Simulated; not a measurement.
# Sc6RhTe2, r2SCAN: a self-consistent calculation at fixed positions

Program: an electronic-structure code (development build), plane waves with its own PAW datasets. The cell is strained, with displaced atoms. It was generated, and needn't be a real material.

## Input

Lengths are in Å, energies in eV and positions fractional. Keys for the starting density, mixing and convergence are left out.

```yaml
crystal:
  lattice:
    - [3.754782, 6.513815, -0.000521]
    - [-3.776279, 6.526227, 0.005895]
    - [-0.00319, 0.001543, 3.738459]
  atoms:
    - { symbol: Sc, position: [0.243726, 0.760168, 0.988585] }
    - { symbol: Sc, position: [0.724407, 0.027672, 0.988998] }
    - { symbol: Sc, position: [0.994513, 0.244762, 0.003129] }
    - { symbol: Sc, position: [0.619283, 0.375343, 0.491872] }
    - { symbol: Sc, position: [0.364443, 0.039041, 0.435621] }
    - { symbol: Sc, position: [0.013549, 0.575816, 0.517972] }
    - { symbol: Rh, position: [0.024113, 0.958685, 0.482229] }
    - { symbol: Te, position: [0.318376, 0.373459, 0.990174] }
    - { symbol: Te, position: [0.683456, 0.629795, 0.018161] }
kpoints:
  mp_grid: { grid: [3, 3, 5], shift: [0.0, 0.0, 0.0] }
magnetization:
  spin_polarized: false
scf:
  occupations: { method: fermi_dirac, width: 0.0191 }
  lower_state_search: "off"
hamiltonian:
  pseudopotentials: { kind: paw }
  xc: r2scan
basis:
  ecutwfc: 500
```

## Result

- Free energy: -33254.6572 eV per cell, -3694.9619 eV per atom (its zero depends on the PAW datasets)
- Energy extrapolated to zero smearing: -33254.6542 eV per cell
- Valence electrons: 115
- k-points at the start of the run: 23
- Spin: not polarised

Electrons near each atom are the smooth valence density's integral over a sphere (radii in Å: Sc 1.40, Rh 1.40, Te 1.40). The spheres may overlap, only waves up to 11 Å⁻¹ are summed, and the values aren't ionic charges.

| Atom | Electrons |
|---|---|
| Sc 1 | 9.90 |
| Sc 2 | 9.60 |
| Sc 3 | 9.74 |
| Sc 4 | 9.66 |
| Sc 5 | 9.53 |
| Sc 6 | 9.65 |
| Rh 7 | 16.52 |
| Te 8 | 14.49 |
| Te 9 | 14.38 |

Long-wave Fourier components of the smooth valence density, as its integral over the cell times exp(-iG·r), in electrons:

| h k l | d, Å | Re | Im |
|---|---|---|---|
| 0 1 0 | 6.531 | -0.22 | -2.26 |
| 1 1 0 | 6.520 | 8.88 | 1.57 |
| 1 0 0 | 6.512 | 8.38 | -3.52 |
| 1 2 0 | 3.770 | 18.7 | 3.57 |
| 1 -1 0 | 3.765 | 12.5 | -8.22 |
| 2 1 0 | 3.759 | 17.5 | -0.23 |
| 0 0 1 | 3.739 | 10.1 | -3.57 |
| 0 2 0 | 3.265 | 11.8 | 1.86 |
| 2 2 0 | 3.260 | 1.84 | 2.57 |
| 2 0 0 | 3.256 | -2.71 | -6.80 |
| 0 1 1 | 3.247 | -13.1 | -4.21 |
| 1 1 1 | 3.244 | -11.3 | -0.96 |
| 1 0 -1 | 3.244 | -11.0 | 1.03 |
| 1 1 -1 | 3.242 | -3.41 | -2.17 |

This state isn't known to be the ground state.
